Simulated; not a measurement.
# Sr2In4GeP3, r2SCAN: a self-consistent calculation at fixed positions

Program: an electronic-structure code (development build), plane waves with its own PAW datasets. The cell is a crystal's, with a point defect. It was generated, and needn't be a real material.

## Input

Lengths are in Å, energies in eV and positions fractional. Keys for the starting density, mixing and convergence are left out.

```yaml
crystal:
  lattice:
    - [2.075843, 3.742312, 0.122186]
    - [-2.012035, 3.705473, 0.227993]
    - [-0.460283, 0.87951, 17.829559]
  atoms:
    - { symbol: Sr, position: [0.970858, 0.026405, 0.491025] }
    - { symbol: Sr, position: [0.958977, 0.038236, 0.990856] }
    - { symbol: In, position: [0.639099, 0.684163, 0.326806] }
    - { symbol: In, position: [0.3049, 0.362709, 0.828533] }
    - { symbol: In, position: [0.668517, 0.683447, 0.180591] }
    - { symbol: In, position: [0.345947, 0.324521, 0.669693] }
    - { symbol: Ge, position: [0.35919, 0.301142, 0.389168] }
    - { symbol: P, position: [0.64076, 0.687394, 0.882493] }
    - { symbol: P, position: [0.331508, 0.327814, 0.108229] }
    - { symbol: P, position: [0.651029, 0.677556, 0.612278] }
kpoints:
  mp_grid: { grid: [5, 5, 1], shift: [0.5, 0.5, 0.5] }
magnetization:
  spin_polarized: false
scf:
  occupations: { method: gaussian, width: 0.0807 }
  lower_state_search: "off"
hamiltonian:
  pseudopotentials: { kind: paw }
  xc: r2scan
total_charge: 1
basis:
  ecutwfc: 500
```

## Result

- Free energy: -36150.4941 eV per cell, -3615.0494 eV per atom (its zero depends on the PAW datasets)
- Energy extrapolated to zero smearing: -36150.4871 eV per cell
- Valence electrons: 100
- k-points at the start of the run: 13
- Spin: not polarised

Electrons near each atom are the smooth valence density's integral over a sphere (radii in Å: Sr 1.40, In 1.40, Ge 1.40, P 1.39). The spheres may overlap, only waves up to 11 Å⁻¹ are summed, and the values aren't ionic charges.

| Atom | Electrons |
|---|---|
| Sr 1 | 8.03 |
| Sr 2 | 8.01 |
| In 3 | 11.57 |
| In 4 | 11.46 |
| In 5 | 11.41 |
| In 6 | 11.42 |
| Ge 7 | 13.02 |
| P 8 | 4.52 |
| P 9 | 4.37 |
| P 10 | 4.42 |

Long-wave Fourier components of the smooth valence density, as its integral over the cell times exp(-iG·r), in electrons:

| h k l | d, Å | Re | Im |
|---|---|---|---|
| 0 0 1 | 17.750 | -7.58 | -5.96 |
| 0 0 2 | 8.875 | -5.60 | 11.3 |
| 0 0 3 | 5.917 | 4.48 | -5.40 |
| 0 0 4 | 4.438 | -20.3 | 5.58 |
| 1 1 0 | 3.710 | -16.2 | 7.28 |
| 1 1 1 | 3.704 | -13.7 | -1.03 |
| 1 0 0 | 3.610 | -18.0 | -5.10 |
| 1 1 -1 | 3.563 | 19.3 | -8.25 |
| 0 0 5 | 3.550 | 9.44 | -0.34 |
| 1 1 2 | 3.547 | 13.9 | 0.02 |
| 0 1 0 | 3.545 | -12.3 | -8.45 |
| 0 1 1 | 3.540 | 16.7 | 5.32 |
| 1 0 1 | 3.538 | 22.5 | 9.57 |
| 1 0 -1 | 3.537 | -10.9 | -0.34 |

This state isn't known to be the ground state.
